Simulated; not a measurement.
# O2Rb2Hg, a composed functional: a self-consistent calculation at fixed positions

Program: an electronic-structure code (development build), plane waves with its own PAW datasets. The cell is strained, with displaced atoms. It was generated, and needn't be a real material.

## Input

Lengths are in Å, energies in eV and positions fractional. Keys for the starting density, mixing and convergence are left out.

```yaml
crystal:
  lattice:
    - [0.069537, 4.030193, 0.010984]
    - [3.885705, 0.069537, 0.051845]
    - [1.888556, 2.030995, -7.03787]
  atoms:
    - { symbol: O, position: [0.138376, 0.11012, 0.728907] }
    - { symbol: O, position: [0.833436, 0.860084, 0.266399] }
    - { symbol: Rb, position: [0.29973, 0.351466, 0.330171] }
    - { symbol: Rb, position: [0.677764, 0.695474, 0.65592] }
    - { symbol: Hg, position: [0.024358, 0.980399, 0.986325] }
kpoints:
  mp_grid: { grid: [5, 5, 3], shift: [0.0, 0.0, 0.5] }
magnetization:
  spin_polarized: false
scf:
  occupations: { method: fermi_dirac }
  lower_state_search: "off"
hamiltonian:
  pseudopotentials: { kind: paw }
  xc: { exchange: r2scan, correlation: pbe }
basis:
  ecutwfc: 500
```

## Result

- Free energy: -21518.5277 eV per cell, -4303.7055 eV per atom (its zero depends on the PAW datasets)
- Energy extrapolated to zero smearing: -21518.5277 eV per cell
- Valence electrons: 50
- k-points at the start of the run: 38
- Spin: not polarised

Electrons near each atom are the smooth valence density's integral over a sphere (radii in Å: O 0.95, Rb 1.40, Hg 1.40). The spheres may overlap, only waves up to 11 Å⁻¹ are summed, and the values aren't ionic charges.

| Atom | Electrons |
|---|---|
| O 1 | 5.77 |
| O 2 | 5.65 |
| Rb 3 | 7.53 |
| Rb 4 | 7.53 |
| Hg 5 | 19.12 |

Long-wave Fourier components of the smooth valence density, as the integral over the cell of the density times exp(-iG·r), in electrons:

| h k l | d, Å | Re | Im |
|---|---|---|---|
| 0 0 1 | 7.067 | 8.73 | 1.13 |
| 1 0 0 | 3.879 | 16.6 | -2.01 |
| 1 0 1 | 3.869 | 16.1 | -0.95 |
| 0 1 0 | 3.769 | 16.8 | 3.23 |
| 0 1 1 | 3.720 | 15.2 | 4.24 |
| 0 0 2 | 3.534 | -0.81 | 1.68 |
| 1 0 -1 | 3.069 | 12.6 | -3.38 |
| 1 0 2 | 3.055 | 14.2 | 0.73 |
| 0 1 -1 | 3.035 | 13.7 | -1.67 |
| 0 1 2 | 2.959 | 12.3 | 2.15 |
| 1 1 1 | 2.846 | 28.1 | 2.12 |
| 1 -1 0 | 2.748 | 26.6 | -1.62 |
| 1 1 0 | 2.660 | 5.17 | -0.27 |
| 1 1 2 | 2.620 | 7.63 | 1.43 |

This state isn't known to be the ground state.
